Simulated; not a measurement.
# W2GeZnSe4, HSE06: a self-consistent calculation at fixed positions

Program: an electronic-structure code (development build), plane waves with its own PAW datasets. The cell is a known structure type with other elements put in, at an estimated volume. It was generated, and needn't be a real material.

## Input

Lengths are in Å, energies in eV and positions fractional. Keys for the starting density, mixing and convergence are left out.

```yaml
crystal:
  lattice:
    - [0.0, 5.613638, 0.0]
    - [5.613638, 0.0, 0.0]
    - [2.806819, 2.806819, -5.525998]
  atoms:
    - { symbol: W, position: [0.25, 0.75, 0.5] }
    - { symbol: W, position: [0.75, 0.25, 0.5] }
    - { symbol: Ge, position: [0.5, 0.5, 0.0] }
    - { symbol: Zn, position: [0.0, 0.0, 0.0] }
    - { symbol: Se, position: [0.3794, 0.3794, 0.7526] }
    - { symbol: Se, position: [0.6206, 0.132, 0.2474] }
    - { symbol: Se, position: [0.868, 0.868, 0.7526] }
    - { symbol: Se, position: [0.132, 0.6206, 0.2474] }
kpoints:
  mp_grid: { grid: [2, 2, 2], shift: [0, 0, 0] }
magnetization:
  spin_polarized: false
scf:
  occupations: { method: fermi_dirac }
hamiltonian:
  pseudopotentials: { kind: paw }
  xc: hse06
total_charge: 1
basis:
  ecutwfc: 420
```

## Result

The hybrid ran on the mesh above. Its free energy and density were then corrected to a 4×4×3 mesh, by adding the change that a PBE run showed between the two meshes.

- Free energy: -50275.0385 eV per cell, -6284.3798 eV per atom (its zero depends on the PAW datasets)
- Valence electrons: 117
- k-points at the start of the run: 4
- Spin: not polarised

Electrons near each atom are the smooth valence density's integral over a sphere (radii in Å: W 1.40, Ge 1.40, Zn 1.40, Se 1.40). The spheres may overlap, only waves up to 11 Å⁻¹ are summed, and the values aren't ionic charges.

| Atom | Electrons |
|---|---|
| W 1 | 12.46 |
| W 2 | 12.46 |
| Ge 3 | 13.12 |
| Zn 4 | 11.27 |
| Se 5 | 15.35 |
| Se 6 | 15.35 |
| Se 7 | 15.35 |
| Se 8 | 15.35 |

Long-wave Fourier components of the smooth valence density, as its integral over the cell times exp(-iG·r), in electrons:

| h k l | d, Å | Re | Im |
|---|---|---|---|
| 0 0 1 | 5.526 | 0.93 | 0.00 |
| 0 1 0 | 5.005 | -2.98 | 0.00 |
| 0 1 1 | 5.005 | -2.98 | 0.00 |
| 1 0 0 | 5.005 | -2.98 | 0.00 |
| 1 0 1 | 5.005 | -2.98 | 0.00 |
| 1 1 1 | 3.969 | 1.68 | 0.00 |
| 1 -1 0 | 3.969 | 1.68 | 0.00 |
| 1 1 0 | 3.224 | 34.4 | 45.4 |
| 1 1 2 | 3.224 | 34.4 | -45.4 |
| 1 -1 1 | 3.224 | 34.4 | 45.4 |
| 1 -1 -1 | 3.224 | 34.4 | -45.4 |
| 0 1 2 | 3.080 | -0.09 | 0.00 |
| 0 1 -1 | 3.080 | -0.09 | 0.00 |
| 1 0 2 | 3.080 | -0.09 | 0.00 |

This state isn't known to be the ground state.
